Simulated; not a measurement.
# NNa3, a composed functional: a self-consistent calculation at fixed positions

Program: an electronic-structure code (development build), plane waves with its own PAW datasets. The cell is strained, with displaced atoms. It was generated, and needn't be a real material.

## Input

Lengths are in Å, energies in eV and positions fractional. Keys for the starting density, mixing and convergence are left out.

```yaml
crystal:
  lattice:
    - [4.815053, 0.036043, -0.007769]
    - [0.036043, 4.900275, -0.014326]
    - [-0.007769, -0.014326, 4.917613]
  atoms:
    - { symbol: "N", position: [0.017989, 0.961235, 0.02586] }
    - { symbol: Na, position: [0.504967, 0.007406, 0.950734] }
    - { symbol: Na, position: [0.981632, 0.514089, 0.000259] }
    - { symbol: Na, position: [0.000846, 0.017643, 0.45646] }
kpoints:
  mp_grid: { grid: [2, 2, 2], shift: [0, 0, 0] }
magnetization:
  spin_polarized: false
scf:
  occupations: { method: fermi_dirac }
hamiltonian:
  pseudopotentials: { kind: paw }
  xc:
    exchange: pbe
    correlation: pbe
    exx: [{ coeff: 0.236, omega: 1.178 }, { coeff: 0.134 }]
basis:
  ecutwfc: 420
```

## Result

The hybrid ran on the mesh above. Its free energy and density were then corrected to a 4×4×4 mesh, by adding the change that a PBE run showed between the two meshes.

- Free energy: -4841.5713 eV per cell, -1210.3928 eV per atom (its zero depends on the PAW datasets)
- Valence electrons: 32
- k-points at the start of the run: 8
- Spin: not polarised

Electrons near each atom are the smooth valence density's integral over a sphere (radii in Å: N 1.02, Na 1.40). The spheres may overlap, only waves up to 11 Å⁻¹ are summed, and the values aren't ionic charges.

| Atom | Electrons |
|---|---|
| N 1 | 4.52 |
| Na 2 | 8.33 |
| Na 3 | 8.37 |
| Na 4 | 8.40 |

Long-wave Fourier components of the smooth valence density, as its integral over the cell times exp(-iG·r), in electrons:

| h k l | d, Å | Re | Im |
|---|---|---|---|
| 0 0 1 | 4.918 | 12.5 | -0.54 |
| 0 1 0 | 4.900 | 12.4 | 0.64 |
| 1 0 0 | 4.815 | 12.4 | 0.54 |
| 0 1 -1 | 3.481 | -3.24 | 2.33 |
| 0 1 1 | 3.461 | -3.15 | 1.63 |
| 1 1 0 | 3.460 | -3.10 | 0.05 |
| 1 0 -1 | 3.446 | -2.41 | 5.26 |
| 1 0 1 | 3.435 | -2.71 | -4.01 |
| 1 -1 0 | 3.409 | -3.19 | -2.11 |
| 1 1 -1 | 2.838 | -15.5 | 5.67 |
| 1 1 1 | 2.821 | -16.1 | -2.78 |
| 1 -1 1 | 2.804 | -15.8 | -7.34 |
| 1 -1 -1 | 2.799 | -15.8 | 1.04 |
| 0 0 2 | 2.459 | 18.7 | 5.78 |

This state isn't known to be the ground state.
